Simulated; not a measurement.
# La3N4, r2SCAN: a self-consistent calculation at fixed positions

Program: an electronic-structure code (development build), plane waves with its own PAW datasets. The cell is a known structure type with other elements put in, then strained and with its atoms displaced. It was generated, and needn't be a real material.

## Input

Lengths are in Å, energies in eV and positions fractional. Keys for the starting density, mixing and convergence are left out.

```yaml
crystal:
  lattice:
    - [0.892224, -1.859276, -3.401501]
    - [0.015381, 2.057839, -3.41199]
    - [8.633559, 1.690377, 3.257682]
  atoms:
    - { symbol: La, position: [0.223006, 0.229911, 0.667431] }
    - { symbol: La, position: [0.769736, 0.770945, 0.34193] }
    - { symbol: "N", position: [0.131605, 0.134675, 0.416507] }
    - { symbol: "N", position: [0.860657, 0.866028, 0.588051] }
    - { symbol: La, position: [0.011757, 0.998099, 0.998308] }
    - { symbol: "N", position: [0.375564, 0.364582, 0.171452] }
    - { symbol: "N", position: [0.612009, 0.612028, 0.834882] }
kpoints:
  mp_grid: { grid: [5, 5, 2], shift: [0.0, 0.5, 0.0] }
magnetization:
  spin_polarized: false
scf:
  occupations: { method: gaussian, width: 0.0512 }
  lower_state_search: "off"
hamiltonian:
  pseudopotentials: { kind: paw }
  xc: r2scan
basis:
  ecutwfc: 500
```

## Result

- Free energy: -20338.0739 eV per cell, -2905.4391 eV per atom (its zero depends on the PAW datasets)
- Energy extrapolated to zero smearing: -20338.0686 eV per cell
- Valence electrons: 53
- k-points at the start of the run: 26
- Spin: not polarised

Electrons near each atom are the smooth valence density's integral over a sphere (radii in Å: La 1.40, N 1.02). The spheres may overlap, only waves up to 11 Å⁻¹ are summed, and the values aren't ionic charges.

| Atom | Electrons |
|---|---|
| La 1 | 8.39 |
| La 2 | 8.41 |
| N 3 | 4.75 |
| N 4 | 4.77 |
| La 5 | 8.11 |
| N 6 | 4.58 |
| N 7 | 4.61 |

Long-wave Fourier components of the smooth valence density, as its integral over the cell times exp(-iG·r), in electrons:

| h k l | d, Å | Re | Im |
|---|---|---|---|
| 0 0 1 | 9.154 | -4.05 | 0.42 |
| 0 0 2 | 4.577 | 0.10 | 0.58 |
| 1 0 0 | 3.450 | 5.74 | -0.42 |
| 0 1 0 | 3.438 | 5.80 | -0.35 |
| 1 1 -1 | 3.399 | 5.72 | -0.93 |
| 0 1 -1 | 3.371 | -3.55 | -0.05 |
| 1 1 0 | 3.356 | -5.16 | -0.47 |
| 1 0 -1 | 3.328 | -3.76 | -0.80 |
| 1 0 1 | 3.137 | -2.77 | -0.53 |
| 0 1 1 | 3.086 | -2.86 | -0.39 |
| 0 0 3 | 3.051 | 5.74 | -0.18 |
| 1 1 -2 | 3.040 | -3.06 | -1.19 |
| 1 1 1 | 2.950 | 13.1 | 0.29 |
| 0 1 -2 | 2.945 | 14.6 | 1.03 |

This state isn't known to be the ground state.
